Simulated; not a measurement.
# Cs2S4Ag6, PBE: a self-consistent calculation at fixed positions

Program: an electronic-structure code (development build), plane waves with its own PAW datasets. The cell is a crystal's, with a point defect. It was generated, and needn't be a real material.

## Input

Lengths are in Å, energies in eV and positions fractional. Keys for the starting density, mixing and convergence are left out.

```yaml
crystal:
  lattice:
    - [0.038946, 4.556288, 0.046326]
    - [7.951191, -2.205318, -0.020312]
    - [3.455167, -0.056945, -8.571023]
  atoms:
    - { symbol: Cs, position: [0.132814, 0.270839, 0.96082] }
    - { symbol: Cs, position: [0.868228, 0.734415, 0.042643] }
    - { symbol: S, position: [0.187774, 0.379161, 0.32269] }
    - { symbol: Ag, position: [0.798394, 0.615441, 0.679524] }
    - { symbol: Ag, position: [0.590756, 0.191209, 0.352311] }
    - { symbol: S, position: [0.410774, 0.807724, 0.644999] }
    - { symbol: Ag, position: [0.673835, 0.376741, 0.573951] }
    - { symbol: Ag, position: [0.316215, 0.623501, 0.425661] }
    - { symbol: Ag, position: [0.057723, 0.107415, 0.605181] }
    - { symbol: Ag, position: [0.938292, 0.885246, 0.400435] }
    - { symbol: S, position: [0.517396, 0.034543, 0.775861] }
    - { symbol: S, position: [0.478185, 0.952632, 0.231379] }
kpoints:
  mp_grid: { grid: [4, 3, 2], shift: [0.5, 0.5, 0.5] }
magnetization:
  spin_polarized: false
scf:
  occupations: { method: fermi_dirac }
  lower_state_search: "off"
hamiltonian:
  pseudopotentials: { kind: paw }
  xc: pbe
basis:
  ecutwfc: 420
```

## Result

- Free energy: -60495.3062 eV per cell, -5041.2755 eV per atom (its zero depends on the PAW datasets)
- Energy extrapolated to zero smearing: -60495.2792 eV per cell
- Valence electrons: 156
- k-points at the start of the run: 12
- Spin: not polarised

Electrons near each atom are the smooth valence density's integral over a sphere (radii in Å: Cs 1.40, S 1.32, Ag 1.40). The spheres may overlap, only waves up to 11 Å⁻¹ are summed, and the values aren't ionic charges.

| Atom | Electrons |
|---|---|
| Cs 1 | 6.69 |
| Cs 2 | 6.69 |
| S 3 | 5.22 |
| Ag 4 | 18.11 |
| Ag 5 | 17.98 |
| S 6 | 5.09 |
| Ag 7 | 18.06 |
| Ag 8 | 18.02 |
| Ag 9 | 17.93 |
| Ag 10 | 17.95 |
| S 11 | 5.18 |
| S 12 | 5.26 |

Long-wave Fourier components of the smooth valence density, as the integral over the cell of the density times exp(-iG·r), in electrons:

| h k l | d, Å | Re | Im |
|---|---|---|---|
| 0 0 1 | 8.571 | -68.8 | 1.48 |
| 0 1 0 | 7.392 | 1.64 | -2.38 |
| 0 1 1 | 7.051 | 3.32 | -8.68 |
| 0 1 -1 | 4.783 | 3.18 | 13.3 |
| 0 1 2 | 4.511 | -11.1 | 9.08 |
| 1 0 0 | 4.383 | 3.79 | 16.9 |
| 1 -1 0 | 4.324 | 9.90 | -17.2 |
| 0 0 2 | 4.285 | 10.1 | 1.98 |
| 1 -1 -1 | 4.077 | -16.3 | -3.44 |
| 1 0 1 | 4.055 | -11.5 | 2.04 |
| 0 2 1 | 3.977 | 9.10 | 18.2 |
| 1 0 -1 | 3.766 | 13.2 | -18.3 |
| 0 2 0 | 3.696 | -7.75 | -17.1 |
| 1 -1 1 | 3.675 | 8.71 | 20.8 |

This state isn't known to be the ground state.
